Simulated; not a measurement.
# Ca3NF, r2SCAN: a self-consistent calculation at fixed positions

Program: an electronic-structure code (development build), plane waves with its own PAW datasets. The cell is a known structure type with other elements put in, at an estimated volume. It was generated, and needn't be a real material.

## Input

Lengths are in Å, energies in eV and positions fractional. Keys for the starting density, mixing and convergence are left out.

```yaml
crystal:
  lattice:
    - [4.637762, 0.0, 0.0]
    - [0.0, 4.637762, 0.0]
    - [0.0, 0.0, 4.637762]
  atoms:
    - { symbol: Ca, position: [0.0, 0.5, 0.5] }
    - { symbol: Ca, position: [0.5, 0.0, 0.5] }
    - { symbol: Ca, position: [0.5, 0.5, 0.0] }
    - { symbol: "N", position: [0.5, 0.5, 0.5] }
    - { symbol: F, position: [0.0, 0.0, 0.0] }
kpoints:
  mp_grid: { grid: [4, 4, 4], shift: [0.5, 0.5, 0.5] }
magnetization:
  spin_polarized: false
scf:
  occupations: { method: fermi_dirac }
  lower_state_search: "off"
hamiltonian:
  pseudopotentials: { kind: paw }
  xc: r2scan
basis:
  ecutwfc: 500
```

## Result

- Free energy: -6661.8472 eV per cell, -1332.3694 eV per atom (its zero depends on the PAW datasets)
- Energy extrapolated to zero smearing: -6661.7870 eV per cell
- Valence electrons: 42
- k-points at the start of the run: 4
- Spin: not polarised

Electrons near each atom are the smooth valence density's integral over a sphere (radii in Å: Ca 1.40, N 1.02, F 0.96). The spheres may overlap, only waves up to 11 Å⁻¹ are summed, and the values aren't ionic charges.

| Atom | Electrons |
|---|---|
| Ca 1 | 8.62 |
| Ca 2 | 8.62 |
| Ca 3 | 8.62 |
| N 4 | 4.93 |
| F 5 | 6.60 |

Long-wave Fourier components of the smooth valence density, as its integral over the cell times exp(-iG·r), in electrons:

| h k l | d, Å | Re | Im |
|---|---|---|---|
| 0 0 1 | 4.638 | -5.56 | 0.00 |
| 0 1 0 | 4.638 | -5.56 | 0.00 |
| 1 0 0 | 4.638 | -5.56 | 0.00 |
| 0 1 1 | 3.279 | 3.72 | 0.00 |
| 0 1 -1 | 3.279 | 3.72 | 0.00 |
| 1 0 1 | 3.279 | 3.72 | 0.00 |
| 1 0 -1 | 3.279 | 3.72 | 0.00 |
| 1 1 0 | 3.279 | 3.72 | 0.00 |
| 1 -1 0 | 3.279 | 3.72 | 0.00 |
| 1 1 1 | 2.678 | 17.2 | 0.00 |
| 1 1 -1 | 2.678 | 17.2 | 0.00 |
| 1 -1 1 | 2.678 | 17.2 | 0.00 |
| 1 -1 -1 | 2.678 | 17.2 | 0.00 |
| 0 0 2 | 2.319 | 20.5 | 0.00 |

This state isn't known to be the ground state.
